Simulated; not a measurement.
# Ni4Ta2, r2SCAN: a self-consistent calculation at fixed positions

Program: an electronic-structure code (development build), plane waves with its own PAW datasets. The cell is a known structure type with other elements put in, at an estimated volume. It was generated, and needn't be a real material.

## Input

Lengths are in Å, energies in eV and positions fractional. Keys for the starting density, mixing and convergence are left out.

```yaml
crystal:
  lattice:
    - [0.0, 3.343565, 3.343565]
    - [3.343565, 0.0, 3.343565]
    - [3.343565, 3.343565, 0.0]
  atoms:
    - { symbol: Ni, position: [0.625, 0.625, 0.625] }
    - { symbol: Ni, position: [0.125, 0.625, 0.625] }
    - { symbol: Ni, position: [0.625, 0.625, 0.125] }
    - { symbol: Ni, position: [0.625, 0.125, 0.625] }
    - { symbol: Ta, position: [0.0, 0.0, 0.0] }
    - { symbol: Ta, position: [0.25, 0.25, 0.25] }
kpoints:
  mp_grid: { grid: [5, 5, 5], shift: [0.0, 0.0, 0.0] }
magnetization:
  spin_polarized: false
scf:
  occupations: { method: fermi_dirac }
  lower_state_search: "off"
hamiltonian:
  pseudopotentials: { kind: paw }
  xc: r2scan
basis:
  ecutwfc: 500
```

## Result

- Free energy: -43271.2322 eV per cell, -7211.8720 eV per atom (its zero depends on the PAW datasets)
- Energy extrapolated to zero smearing: -43271.1139 eV per cell
- Valence electrons: 98
- k-points at the start of the run: 10
- Spin: not polarised

Electrons near each atom are the smooth valence density's integral over a sphere (radii in Å: Ni 1.38, Ta 1.40). The spheres may overlap, only waves up to 11 Å⁻¹ are summed, and the values aren't ionic charges.

| Atom | Electrons |
|---|---|
| Ni 1 | 18.16 |
| Ni 2 | 18.16 |
| Ni 3 | 18.16 |
| Ni 4 | 18.16 |
| Ta 5 | 11.22 |
| Ta 6 | 11.22 |

Long-wave Fourier components of the smooth valence density, as the integral over the cell of the density times exp(-iG·r), in electrons:

| h k l | d, Å | Re | Im |
|---|---|---|---|
| 0 0 1 | 3.861 | -12.9 | 12.9 |
| 0 1 0 | 3.861 | -12.9 | 12.9 |
| 1 0 0 | 3.861 | -12.9 | 12.9 |
| 1 1 1 | 3.861 | -12.9 | -12.9 |
| 0 1 -1 | 2.364 | 9.27 | 0.00 |
| 1 0 -1 | 2.364 | 9.27 | 0.00 |
| 1 1 2 | 2.364 | 9.27 | 0.00 |
| 1 2 1 | 2.364 | 9.27 | 0.00 |
| 1 -1 0 | 2.364 | 9.27 | 0.00 |
| 2 1 1 | 2.364 | 9.27 | 0.00 |
| 0 1 2 | 2.016 | 18.3 | 18.3 |
| 0 2 1 | 2.016 | 18.3 | 18.3 |
| 1 0 2 | 2.016 | 18.3 | 18.3 |
| 1 1 -1 | 2.016 | 18.3 | -18.3 |

This state isn't known to be the ground state. Spin polarisation was switched off, and a magnetic state may lie much lower.
